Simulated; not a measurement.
# LuSb3, a composed functional: a self-consistent calculation at fixed positions

Program: an electronic-structure code (development build), plane waves with its own PAW datasets. The cell is a known structure type with other elements put in, then strained and with its atoms displaced. It was generated, and needn't be a real material.

## Input

Lengths are in Å, energies in eV and positions fractional. Keys for the starting density, mixing and convergence are left out.

```yaml
crystal:
  lattice:
    - [4.64321, 0.018747, 0.005066]
    - [0.018747, 4.635179, 0.019367]
    - [0.005066, 0.019367, 4.630588]
  atoms:
    - { symbol: Lu, position: [0.013356, 0.998413, 0.992853] }
    - { symbol: Sb, position: [0.990229, 0.508785, 0.496576] }
    - { symbol: Sb, position: [0.50444, 0.011335, 0.515899] }
    - { symbol: Sb, position: [0.487886, 0.516093, 0.001164] }
kpoints:
  mp_grid: { grid: [2, 2, 2], shift: [0, 0, 0] }
magnetization:
  spin_polarized: false
scf:
  occupations: { method: cold, width: 0.0286 }
hamiltonian:
  pseudopotentials: { kind: paw }
  xc: { exchange: pbe, correlation: pbe, exx: { coeff: 0.101 } }
basis:
  ecutwfc: 420
```

## Result

The hybrid ran on the mesh above. Its free energy and density were then corrected to a 4×4×4 mesh, by adding the change that a PBE run showed between the two meshes.

- Free energy: -34189.9553 eV per cell, -8547.4888 eV per atom (its zero depends on the PAW datasets)
- Valence electrons: 70
- k-points at the start of the run: 8
- Spin: not polarised

Electrons near each atom are the smooth valence density's integral over a sphere (radii in Å: Lu 1.40, Sb 1.40). The spheres may overlap, only waves up to 11 Å⁻¹ are summed, and the values aren't ionic charges.

| Atom | Electrons |
|---|---|
| Lu 1 | 22.80 |
| Sb 2 | 13.11 |
| Sb 3 | 13.09 |
| Sb 4 | 13.08 |

Long-wave Fourier components of the smooth valence density, as its integral over the cell times exp(-iG·r), in electrons:

| h k l | d, Å | Re | Im |
|---|---|---|---|
| 1 0 0 | 4.643 | 9.05 | -1.60 |
| 0 1 0 | 4.635 | 9.16 | 1.21 |
| 0 0 1 | 4.630 | 9.13 | 1.77 |
| 1 1 0 | 3.294 | 8.39 | -0.68 |
| 0 1 1 | 3.290 | 8.63 | 3.35 |
| 1 0 1 | 3.282 | 8.36 | -3.37 |
| 1 0 -1 | 3.275 | 8.25 | -2.82 |
| 1 -1 0 | 3.267 | 8.21 | -1.56 |
| 0 1 -1 | 3.262 | 8.45 | -0.74 |
| 1 1 1 | 2.693 | 40.0 | -2.09 |
| 1 -1 -1 | 2.675 | 39.5 | 1.14 |
| 1 1 -1 | 2.675 | 39.8 | -2.15 |
| 1 -1 1 | 2.664 | 39.6 | 1.21 |
| 2 0 0 | 2.321 | 34.7 | -0.89 |

This state isn't known to be the ground state.
